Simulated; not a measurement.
# Zr8O2, PBE: a self-consistent calculation at fixed positions

Program: an electronic-structure code (development build), plane waves with its own PAW datasets. The cell is a known structure type with other elements put in, at an estimated volume. It was generated, and needn't be a real material.

## Input

Lengths are in Å, energies in eV and positions fractional. Keys for the starting density, mixing and convergence are left out.

```yaml
crystal:
  lattice:
    - [-3.528003, 3.528003, 3.150649]
    - [3.528003, -3.528003, 3.150649]
    - [3.528003, 3.528003, -3.150649]
  atoms:
    - { symbol: Zr, position: [0.352, 0.795, 0.557] }
    - { symbol: Zr, position: [0.795, 0.738, 0.443] }
    - { symbol: Zr, position: [0.738, 0.795, 0.943] }
    - { symbol: Zr, position: [0.795, 0.352, 0.057] }
    - { symbol: Zr, position: [0.648, 0.205, 0.443] }
    - { symbol: Zr, position: [0.205, 0.648, 0.943] }
    - { symbol: Zr, position: [0.262, 0.205, 0.057] }
    - { symbol: Zr, position: [0.205, 0.262, 0.557] }
    - { symbol: O, position: [0.125, 0.875, 0.25] }
    - { symbol: O, position: [0.875, 0.125, 0.75] }
kpoints:
  mp_grid: { grid: [4, 4, 4], shift: [0.5, 0.5, 0.5] }
magnetization:
  spin_polarized: false
scf:
  occupations: { method: gaussian, width: 0.0352 }
  lower_state_search: "off"
hamiltonian:
  pseudopotentials: { kind: paw }
  xc: pbe
basis:
  ecutwfc: 420
```

## Result

- Free energy: -34604.9949 eV per cell, -3460.4995 eV per atom (its zero depends on the PAW datasets)
- Energy extrapolated to zero smearing: -34604.9916 eV per cell
- Valence electrons: 108
- k-points at the start of the run: 11
- Spin: not polarised

Electrons near each atom are the smooth valence density's integral over a sphere (radii in Å: Zr 1.40, O 0.95). The spheres may overlap, only waves up to 11 Å⁻¹ are summed, and the values aren't ionic charges.

| Atom | Electrons |
|---|---|
| Zr 1 | 10.52 |
| Zr 2 | 10.52 |
| Zr 3 | 10.52 |
| Zr 4 | 10.52 |
| Zr 5 | 10.52 |
| Zr 6 | 10.52 |
| Zr 7 | 10.52 |
| Zr 8 | 10.52 |
| O 9 | 5.76 |
| O 10 | 5.76 |

Long-wave Fourier components of the smooth valence density, as its integral over the cell times exp(-iG·r), in electrons:

| h k l | d, Å | Re | Im |
|---|---|---|---|
| 1 0 0 | 4.700 | 5.19 | 0.00 |
| 0 1 0 | 4.700 | 5.19 | 0.00 |
| 0 1 -1 | 4.700 | -5.19 | 0.00 |
| 1 0 -1 | 4.700 | 5.19 | 0.00 |
| 1 -1 1 | 3.528 | -16.2 | 0.00 |
| 1 -1 -1 | 3.528 | 16.2 | 0.00 |
| 0 1 1 | 2.821 | -6.27 | 0.00 |
| 0 1 -2 | 2.821 | 6.27 | 0.00 |
| 1 0 1 | 2.821 | 6.27 | 0.00 |
| 1 0 -2 | 2.821 | 6.27 | 0.00 |
| 1 -2 1 | 2.821 | 6.27 | 0.00 |
| 2 -1 0 | 2.821 | 6.27 | 0.00 |
| 1 -2 0 | 2.821 | 6.27 | 0.00 |
| 2 -1 -1 | 2.821 | -6.27 | 0.00 |

This state isn't known to be the ground state.
